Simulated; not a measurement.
# VZr3O12Ba4, LDA +U: a self-consistent calculation at fixed positions

Program: an electronic-structure code (development build), plane waves with its own PAW datasets. The cell is a crystal's, with a point defect. It was generated, and needn't be a real material.

## Input

Lengths are in Å, energies in eV and positions fractional. Keys for the starting density, mixing and convergence are left out.

```yaml
crystal:
  lattice:
    - [4.197672, 4.197672, 0.0]
    - [-4.197672, 4.197672, 0.0]
    - [0.0, 0.0, 8.395344]
  atoms:
    - { symbol: V, position: [0.0, 0.0, 0.0], spin: 3.0 }
    - { symbol: Zr, position: [0.0, 0.0, 0.5] }
    - { symbol: Zr, position: [0.5, 0.5, 0.0] }
    - { symbol: Zr, position: [0.5, 0.5, 0.5] }
    - { symbol: O, position: [0.25, 0.75, 0.0] }
    - { symbol: O, position: [0.25, 0.75, 0.5] }
    - { symbol: O, position: [0.75, 0.25, 0.0] }
    - { symbol: O, position: [0.75, 0.25, 0.5] }
    - { symbol: O, position: [0.25, 0.25, 0.0] }
    - { symbol: O, position: [0.25, 0.25, 0.5] }
    - { symbol: O, position: [0.75, 0.75, 0.0] }
    - { symbol: O, position: [0.75, 0.75, 0.5] }
    - { symbol: O, position: [0.0, 0.0, 0.25] }
    - { symbol: O, position: [0.0, 0.0, 0.75] }
    - { symbol: O, position: [0.5, 0.5, 0.25] }
    - { symbol: O, position: [0.5, 0.5, 0.75] }
    - { symbol: Ba, position: [0.5, 0.0, 0.25] }
    - { symbol: Ba, position: [0.5, 0.0, 0.75] }
    - { symbol: Ba, position: [0.0, 0.5, 0.25] }
    - { symbol: Ba, position: [0.0, 0.5, 0.75] }
kpoints:
  mp_grid: { grid: [3, 3, 2], shift: [0.5, 0.5, 0.0] }
magnetization:
  spin_polarized: true
scf:
  occupations: { method: fermi_dirac }
hamiltonian:
  pseudopotentials: { kind: paw }
  xc: lda
  hubbard:
    projectors: all-electron-ortho-atomic
    sites: [{ species: V, l: d, u_eff: 2.67 }]
basis:
  ecutwfc: 420
total_charge: -2
```

## Result

- Free energy: -44882.9228 eV per cell, -2244.1461 eV per atom (its zero depends on the PAW datasets)
- Energy extrapolated to zero smearing: -44882.8864 eV per cell
- Valence electrons: 163
- k-points at the start of the run: 6
- Spin: collinear
- Total spin moment of the cell: about 2.9 μB

Electrons near each atom are the smooth valence density's integral over a sphere (radii in Å: V 1.40, Zr 1.40, O 0.95, Ba 1.40). The spheres may overlap, only waves up to 11 Å⁻¹ are summed, and the values aren't ionic charges. The spin moments are the program's own, from other spheres that don't overlap.

| Atom | Electrons | Spin moment, μB |
|---|---|---|
| V 1 | 12.50 | 1.98 |
| Zr 2 | 10.59 | 0.03 |
| Zr 3 | 10.58 | 0.04 |
| Zr 4 | 10.58 | 0.02 |
| O 5 | 5.66 | -0.01 |
| O 6 | 5.71 | 0.00 |
| O 7 | 5.66 | -0.01 |
| O 8 | 5.71 | 0.00 |
| O 9 | 5.66 | -0.01 |
| O 10 | 5.71 | 0.00 |
| O 11 | 5.66 | -0.01 |
| O 12 | 5.71 | 0.00 |
| O 13 | 5.66 | -0.01 |
| O 14 | 5.66 | -0.01 |
| O 15 | 5.71 | 0.00 |
| O 16 | 5.71 | 0.00 |
| Ba 17 | 7.40 | 0.01 |
| Ba 18 | 7.40 | 0.01 |
| Ba 19 | 7.40 | 0.01 |
| Ba 20 | 7.40 | 0.01 |

Eigenvalues of the Hubbard occupation matrices (spin up; spin down):

- V 1 3d: 0.20 0.20 0.86 0.91 0.91; 0.06 0.06 0.06 0.16 0.16

Long-wave Fourier components of the smooth valence density, as its integral over the cell times exp(-iG·r), in electrons:

| h k l | d, Å | Re | Im |
|---|---|---|---|
| 0 0 1 | 8.395 | 1.60 | 0.00 |
| 0 1 0 | 5.936 | 1.79 | 0.00 |
| 1 0 0 | 5.936 | 1.79 | 0.00 |
| 0 1 1 | 4.847 | 1.92 | 0.00 |
| 0 1 -1 | 4.847 | 1.92 | 0.00 |
| 1 0 1 | 4.847 | 1.92 | 0.00 |
| 1 0 -1 | 4.847 | 1.92 | 0.00 |
| 0 0 2 | 4.198 | 33.1 | 0.00 |
| 1 1 0 | 4.198 | 33.1 | 0.00 |
| 1 -1 0 | 4.198 | 33.1 | 0.00 |
| 1 1 1 | 3.755 | 2.21 | 0.00 |
| 1 1 -1 | 3.755 | 2.21 | 0.00 |
| 1 -1 1 | 3.755 | 2.21 | 0.00 |
| 1 -1 -1 | 3.755 | 2.21 | 0.00 |

This state isn't known to be the ground state.
